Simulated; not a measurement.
# Sr2Au4, a composed functional: a self-consistent calculation at fixed positions

Program: an electronic-structure code (development build), plane waves with its own PAW datasets. The cell is strained, with displaced atoms. It was generated, and needn't be a real material.

## Input

Lengths are in Å, energies in eV and positions fractional. Keys for the starting density, mixing and convergence are left out.

```yaml
crystal:
  lattice:
    - [-2.497952, 3.819774, 4.321253]
    - [4.94191, 0.009264, -0.039246]
    - [2.512714, 3.723631, -4.225383]
  atoms:
    - { symbol: Sr, position: [0.813827, 0.545449, 0.750487] }
    - { symbol: Sr, position: [0.183733, 0.448013, 0.277476] }
    - { symbol: Au, position: [0.225617, 0.155438, 0.913927] }
    - { symbol: Au, position: [0.618226, 0.192032, 0.312755] }
    - { symbol: Au, position: [0.795748, 0.811695, 0.131829] }
    - { symbol: Au, position: [0.395524, 0.793423, 0.725672] }
kpoints:
  mp_grid: { grid: [3, 4, 3], shift: [0.5, 0.5, 0.5] }
magnetization:
  spin_polarized: false
scf:
  occupations: { method: fermi_dirac }
  lower_state_search: "off"
hamiltonian:
  pseudopotentials: { kind: paw }
  xc: { exchange: { pbe: 0.19, rpw86: 0.81 }, correlation: lda }
basis:
  ecutwfc: 420
```

## Result

- Free energy: -60468.0825 eV per cell, -10078.0138 eV per atom (its zero depends on the PAW datasets)
- Energy extrapolated to zero smearing: -60468.0582 eV per cell
- Valence electrons: 96
- k-points at the start of the run: 18
- Spin: not polarised

Electrons near each atom are the smooth valence density's integral over a sphere (radii in Å: Sr 1.40, Au 1.40). The spheres may overlap, only waves up to 11 Å⁻¹ are summed, and the values aren't ionic charges.

| Atom | Electrons |
|---|---|
| Sr 1 | 8.02 |
| Sr 2 | 8.02 |
| Au 3 | 17.87 |
| Au 4 | 17.88 |
| Au 5 | 17.89 |
| Au 6 | 17.86 |

Long-wave Fourier components of the smooth valence density, as the integral over the cell of the density times exp(-iG·r), in electrons:

| h k l | d, Å | Re | Im |
|---|---|---|---|
| 1 0 0 | 5.714 | -12.0 | 0.65 |
| 0 0 1 | 5.574 | 15.1 | -2.47 |
| 1 -1 -1 | 4.303 | 26.6 | -0.72 |
| 1 0 -1 | 4.252 | -14.3 | -0.89 |
| 0 1 0 | 4.243 | 11.1 | 1.63 |
| 0 1 1 | 4.141 | -4.87 | 1.28 |
| 1 -1 0 | 4.125 | 1.66 | -2.55 |
| 1 0 1 | 3.771 | 33.2 | -7.49 |
| 2 -1 -1 | 3.002 | -23.7 | 1.08 |
| 1 1 0 | 2.967 | -14.8 | -0.79 |
| 1 -1 -2 | 2.966 | 11.2 | 1.79 |
| 0 1 -1 | 2.921 | 17.9 | 2.45 |
| 2 0 0 | 2.857 | -22.4 | 2.30 |
| 2 -1 0 | 2.849 | 28.5 | -2.71 |

This state isn't known to be the ground state.
